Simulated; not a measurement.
# S2F2Tb2, r2SCAN: a self-consistent calculation at fixed positions

Program: an electronic-structure code (development build), plane waves with its own PAW datasets. The cell is strained, with displaced atoms. It was generated, and needn't be a real material.

## Input

Lengths are in Å, energies in eV and positions fractional. Keys for the starting density, mixing and convergence are left out.

```yaml
crystal:
  lattice:
    - [3.767872, 0.001821, -0.000589]
    - [0.001821, 3.773694, -0.000564]
    - [-0.001056, -0.001012, 6.775335]
  atoms:
    - { symbol: S, position: [0.250598, 0.261024, 0.636298] }
    - { symbol: S, position: [0.740708, 0.771458, 0.341251] }
    - { symbol: F, position: [0.754394, 0.260549, 0.995105] }
    - { symbol: F, position: [0.24885, 0.737372, 0.000464] }
    - { symbol: Tb, position: [0.241422, 0.266564, 0.234904] }
    - { symbol: Tb, position: [0.754271, 0.747662, 0.775357] }
kpoints:
  mp_grid: { grid: [5, 5, 3], shift: [0.0, 0.5, 0.5] }
magnetization:
  spin_polarized: false
scf:
  occupations: { method: cold, width: 0.2784 }
hamiltonian:
  pseudopotentials: { kind: paw }
  xc: r2scan
basis:
  ecutwfc: 500
```

## Result

- Free energy: -23347.1736 eV per cell, -3891.1956 eV per atom (its zero depends on the PAW datasets)
- Energy extrapolated to zero smearing: -23347.1736 eV per cell
- Valence electrons: 64
- k-points at the start of the run: 38
- Spin: not polarised

Electrons near each atom are the smooth valence density's integral over a sphere (radii in Å: S 1.32, F 0.96, Tb 1.40). The spheres may overlap, only waves up to 11 Å⁻¹ are summed, and the values aren't ionic charges.

| Atom | Electrons |
|---|---|
| S 1 | 5.48 |
| S 2 | 5.50 |
| F 3 | 6.77 |
| F 4 | 6.77 |
| Tb 5 | 16.74 |
| Tb 6 | 16.68 |

Long-wave Fourier components of the smooth valence density, as its integral over the cell times exp(-iG·r), in electrons:

| h k l | d, Å | Re | Im |
|---|---|---|---|
| 0 0 1 | 6.775 | 11.3 | -0.40 |
| 0 1 0 | 3.774 | -2.25 | 0.03 |
| 1 0 0 | 3.768 | 1.02 | -0.01 |
| 0 0 2 | 3.388 | -14.5 | 1.62 |
| 0 1 -1 | 3.297 | 18.1 | 0.60 |
| 0 1 1 | 3.296 | -20.3 | 1.70 |
| 1 0 -1 | 3.293 | 20.0 | 1.32 |
| 1 0 1 | 3.292 | -19.2 | 0.95 |
| 1 1 0 | 2.668 | -15.0 | 0.94 |
| 1 -1 0 | 2.665 | 14.8 | 1.93 |
| 0 1 -2 | 2.521 | 8.47 | -0.73 |
| 0 1 2 | 2.521 | -7.77 | 0.26 |
| 1 0 -2 | 2.520 | 8.28 | -0.10 |
| 1 0 2 | 2.519 | -9.33 | -0.33 |

This state isn't known to be the ground state.
